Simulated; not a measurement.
# La4Sn10, r2SCAN: a self-consistent calculation at fixed positions

Program: an electronic-structure code (development build), plane waves with its own PAW datasets. The cell is a crystal's, with a point defect. It was generated, and needn't be a real material.

## Input

Lengths are in Å, energies in eV and positions fractional. Keys for the starting density, mixing and convergence are left out.

```yaml
crystal:
  lattice:
    - [4.661438, -0.008702, 0.021524]
    - [2.364428, -17.78201, 0.058356]
    - [-0.021836, 0.012465, -4.783248]
  atoms:
    - { symbol: La, position: [0.426752, 0.133486, 0.005883] }
    - { symbol: La, position: [0.575162, 0.865921, 0.00189] }
    - { symbol: Sn, position: [0.309723, 0.404068, 0.018215] }
    - { symbol: La, position: [0.670003, 0.600009, 0.005298] }
    - { symbol: Sn, position: [0.997839, 0.003491, 0.009267] }
    - { symbol: Sn, position: [0.508161, 0.005591, 0.484976] }
    - { symbol: Sn, position: [0.137901, 0.723754, 0.016695] }
    - { symbol: Sn, position: [0.848992, 0.278061, 0.986638] }
    - { symbol: Sn, position: [0.347229, 0.276883, 0.500057] }
    - { symbol: Sn, position: [0.632529, 0.726452, 0.482046] }
    - { symbol: Sn, position: [0.084021, 0.856837, 0.49024] }
    - { symbol: Sn, position: [0.923342, 0.142949, 0.473111] }
    - { symbol: Sn, position: [0.228967, 0.555462, 0.495754] }
    - { symbol: La, position: [0.783005, 0.436063, 0.475767] }
kpoints:
  mp_grid: { grid: [4, 1, 4], shift: [0.0, 0.5, 0.5] }
magnetization:
  spin_polarized: false
scf:
  occupations: { method: gaussian, width: 0.1914 }
  lower_state_search: "off"
hamiltonian:
  pseudopotentials: { kind: paw }
  xc: r2scan
basis:
  ecutwfc: 500
```

## Result

- Free energy: -85452.3012 eV per cell, -6103.7358 eV per atom (its zero depends on the PAW datasets)
- Energy extrapolated to zero smearing: -85452.2206 eV per cell
- Valence electrons: 184
- k-points at the start of the run: 8
- Spin: not polarised

Electrons near each atom are the smooth valence density's integral over a sphere (radii in Å: La 1.40, Sn 1.40). The spheres may overlap, only waves up to 11 Å⁻¹ are summed, and the values aren't ionic charges.

| Atom | Electrons |
|---|---|
| La 1 | 8.26 |
| La 2 | 8.22 |
| Sn 3 | 12.21 |
| La 4 | 8.23 |
| Sn 5 | 12.23 |
| Sn 6 | 12.22 |
| Sn 7 | 12.24 |
| Sn 8 | 12.18 |
| Sn 9 | 12.18 |
| Sn 10 | 12.22 |
| Sn 11 | 12.22 |
| Sn 12 | 12.22 |
| Sn 13 | 12.32 |
| La 14 | 8.23 |

Long-wave Fourier components of the smooth valence density, as the integral over the cell of the density times exp(-iG·r), in electrons:

| h k l | d, Å | Re | Im |
|---|---|---|---|
| 0 1 0 | 17.777 | 7.12 | -1.66 |
| 0 2 0 | 8.889 | -6.91 | 0.82 |
| 0 3 0 | 5.926 | 7.90 | -3.79 |
| 0 0 1 | 4.783 | -7.80 | -8.89 |
| 0 1 -1 | 4.625 | -3.62 | -2.32 |
| 1 1 0 | 4.624 | 7.68 | 7.94 |
| 1 0 0 | 4.620 | 2.14 | -8.24 |
| 0 1 1 | 4.613 | -1.11 | -3.86 |
| 0 4 0 | 4.444 | 11.0 | -4.33 |
| 1 2 0 | 4.343 | 4.07 | -4.98 |
| 1 -1 0 | 4.332 | 5.85 | 8.25 |
| 0 2 -1 | 4.221 | -2.31 | 6.87 |
| 0 2 1 | 4.203 | -4.12 | 4.78 |
| 1 3 0 | 3.905 | -8.38 | 4.69 |

This state isn't known to be the ground state.
